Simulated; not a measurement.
# Cu2Al2O4, r2SCAN: a self-consistent calculation at fixed positions

Program: an electronic-structure code (development build), plane waves with its own PAW datasets. The cell matches entry 1531583 of the Crystallography Open Database, at 0.970 times its volume per atom.

## Input

Lengths are in Å, energies in eV and positions fractional. Keys for the starting density, mixing and convergence are left out.

```yaml
crystal:
  lattice:
    - [2.79077039, 0.0, 0.0]
    - [-1.3953852, 2.4168824, 0.0]
    - [0.0, 0.0, 11.15981461]
  atoms:
    - { symbol: Cu, position: [0.3333, 0.6667, 0.25] }
    - { symbol: Cu, position: [0.6666, 0.3333, 0.75] }
    - { symbol: Al, position: [0.0, 0.0, 0.0] }
    - { symbol: Al, position: [0.0, 0.0, 0.5] }
    - { symbol: O, position: [0.3333, 0.6667, 0.0843] }
    - { symbol: O, position: [0.6666, 0.3333, 0.5843] }
    - { symbol: O, position: [0.3333, 0.6667, 0.4157] }
    - { symbol: O, position: [0.6667, 0.3334, 0.9157] }
kpoints:
  mp_grid: { grid: [7, 7, 2], shift: [0.0, 0.0, 0.0] }
magnetization:
  spin_polarized: true
scf:
  occupations: { method: fermi_dirac }
hamiltonian:
  pseudopotentials: { kind: paw }
  xc: r2scan
basis:
  ecutwfc: 500
```

## Result

- Free energy: -16625.3897 eV per cell, -2078.1737 eV per atom (its zero depends on the PAW datasets)
- Energy extrapolated to zero smearing: -16625.3897 eV per cell
- Valence electrons: 68
- k-points at the start of the run: 50
- Spin: collinear, with every site's spin moment under 0.01 μB

Electrons near each atom are the smooth valence density's integral over a sphere (radii in Å: Cu 1.40, Al 1.40, O 0.95). The spheres may overlap, only waves up to 11 Å⁻¹ are summed, and the values aren't ionic charges.

| Atom | Electrons |
|---|---|
| Cu 1 | 19.03 |
| Cu 2 | 19.03 |
| Al 3 | 4.48 |
| Al 4 | 4.48 |
| O 5 | 5.95 |
| O 6 | 5.95 |
| O 7 | 5.95 |
| O 8 | 5.95 |

Long-wave Fourier components of the smooth valence density, as its integral over the cell times exp(-iG·r), in electrons:

| h k l | d, Å | Re | Im |
|---|---|---|---|
| 0 0 2 | 5.580 | -20.3 | 0.00 |
| 0 0 4 | 2.790 | 20.0 | 0.00 |
| 0 1 0 | 2.417 | -20.5 | 0.00 |
| 1 -1 0 | 2.417 | -20.5 | -0.01 |
| 1 0 0 | 2.417 | -20.5 | -0.01 |
| 0 1 1 | 2.362 | 28.7 | 0.00 |
| 0 1 -1 | 2.362 | -28.7 | 0.00 |
| 1 -1 1 | 2.362 | 28.7 | 0.01 |
| 1 -1 -1 | 2.362 | -28.7 | -0.01 |
| 1 0 1 | 2.362 | -28.7 | -0.01 |
| 1 0 -1 | 2.362 | 28.7 | 0.01 |
| 0 1 2 | 2.218 | 8.84 | 0.00 |
| 0 1 -2 | 2.218 | 8.84 | 0.00 |
| 1 -1 2 | 2.218 | 8.84 | 0.00 |

This state isn't known to be the ground state.
